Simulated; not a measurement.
# Cu4Zn2Si2S8, PBE: a self-consistent calculation at fixed positions

Program: an electronic-structure code (development build), plane waves with its own PAW datasets. The cell is a slab in vacuum. It was generated, and needn't be a real material.

## Input

Lengths are in Å, energies in eV and positions fractional. Keys for the starting density, mixing and convergence are left out.

```yaml
crystal:
  lattice:
    - [9.965896, 0.0, 0.0]
    - [0.216659, 6.455561, 0.0]
    - [0.0, 0.0, 16.860715]
  atoms:
    - { symbol: Cu, position: [0.383151, 0.178746, 0.086286] }
    - { symbol: Cu, position: [0.588538, 0.839338, 0.229568] }
    - { symbol: Cu, position: [0.097564, 0.183224, 0.224159] }
    - { symbol: Cu, position: [0.876504, 0.802723, 0.09452] }
    - { symbol: Zn, position: [0.031107, 0.327742, 0.019318] }
    - { symbol: Zn, position: [0.514034, 0.660258, 0.026426] }
    - { symbol: Si, position: [0.251732, 0.673938, 0.160784] }
    - { symbol: Si, position: [0.750439, 0.328561, 0.155694] }
    - { symbol: S, position: [0.27817, 0.383913, 0.182196] }
    - { symbol: S, position: [0.792593, 0.643894, 0.195865] }
    - { symbol: S, position: [0.086481, 0.70399, 0.056896] }
    - { symbol: S, position: [0.60107, 0.334752, 0.064349] }
    - { symbol: S, position: [0.641034, 0.170008, 0.260153] }
    - { symbol: S, position: [0.444915, 0.827055, 0.120049] }
    - { symbol: S, position: [0.92347, 0.16554, 0.123552] }
    - { symbol: S, position: [0.151825, 0.77387, 0.250225] }
kpoints:
  mp_grid: { grid: [2, 3, 1], shift: [0.5, 0.0, 0.0] }
magnetization:
  spin_polarized: false
scf:
  occupations: { method: fermi_dirac }
  lower_state_search: "off"
hamiltonian:
  pseudopotentials: { kind: paw }
  xc: pbe
basis:
  ecutwfc: 420
```

## Result

- Free energy: -41625.7841 eV per cell, -2601.6115 eV per atom (its zero depends on the PAW datasets)
- Energy extrapolated to zero smearing: -41625.7003 eV per cell
- Valence electrons: 156
- k-points at the start of the run: 3
- Spin: not polarised

Electrons near each atom are the smooth valence density's integral over a sphere (radii in Å: Cu 1.40, Zn 1.40, Si 1.40, S 1.32). The spheres may overlap, only waves up to 11 Å⁻¹ are summed, and the values aren't ionic charges.

| Atom | Electrons |
|---|---|
| Cu 1 | 18.35 |
| Cu 2 | 18.39 |
| Cu 3 | 18.17 |
| Cu 4 | 18.57 |
| Zn 5 | 10.93 |
| Zn 6 | 11.40 |
| Si 7 | 4.40 |
| Si 8 | 3.88 |
| S 9 | 5.62 |
| S 10 | 5.43 |
| S 11 | 5.26 |
| S 12 | 5.43 |
| S 13 | 5.21 |
| S 14 | 5.60 |
| S 15 | 5.52 |
| S 16 | 5.47 |

Long-wave Fourier components of the smooth valence density, as its integral over the cell times exp(-iG·r), in electrons:

| h k l | d, Å | Re | Im |
|---|---|---|---|
| 0 0 1 | 16.861 | 87.8 | -102 |
| 1 0 0 | 9.960 | -1.06 | -0.77 |
| 1 0 1 | 8.576 | 0.46 | -0.51 |
| 1 0 -1 | 8.576 | -0.56 | -2.36 |
| 0 0 2 | 8.430 | -11.1 | -81.1 |
| 0 1 0 | 6.456 | 13.6 | 0.99 |
| 1 0 2 | 6.435 | -0.46 | -1.63 |
| 1 0 -2 | 6.435 | -0.28 | -1.40 |
| 0 1 1 | 6.029 | 0.34 | -18.5 |
| 0 1 -1 | 6.029 | -3.01 | 18.2 |
| 0 0 3 | 5.620 | -15.6 | -15.0 |
| 1 1 0 | 5.502 | -31.4 | -11.4 |
| 1 -1 0 | 5.336 | 24.9 | 14.6 |
| 1 1 1 | 5.231 | -25.5 | 22.5 |

This state isn't known to be the ground state.
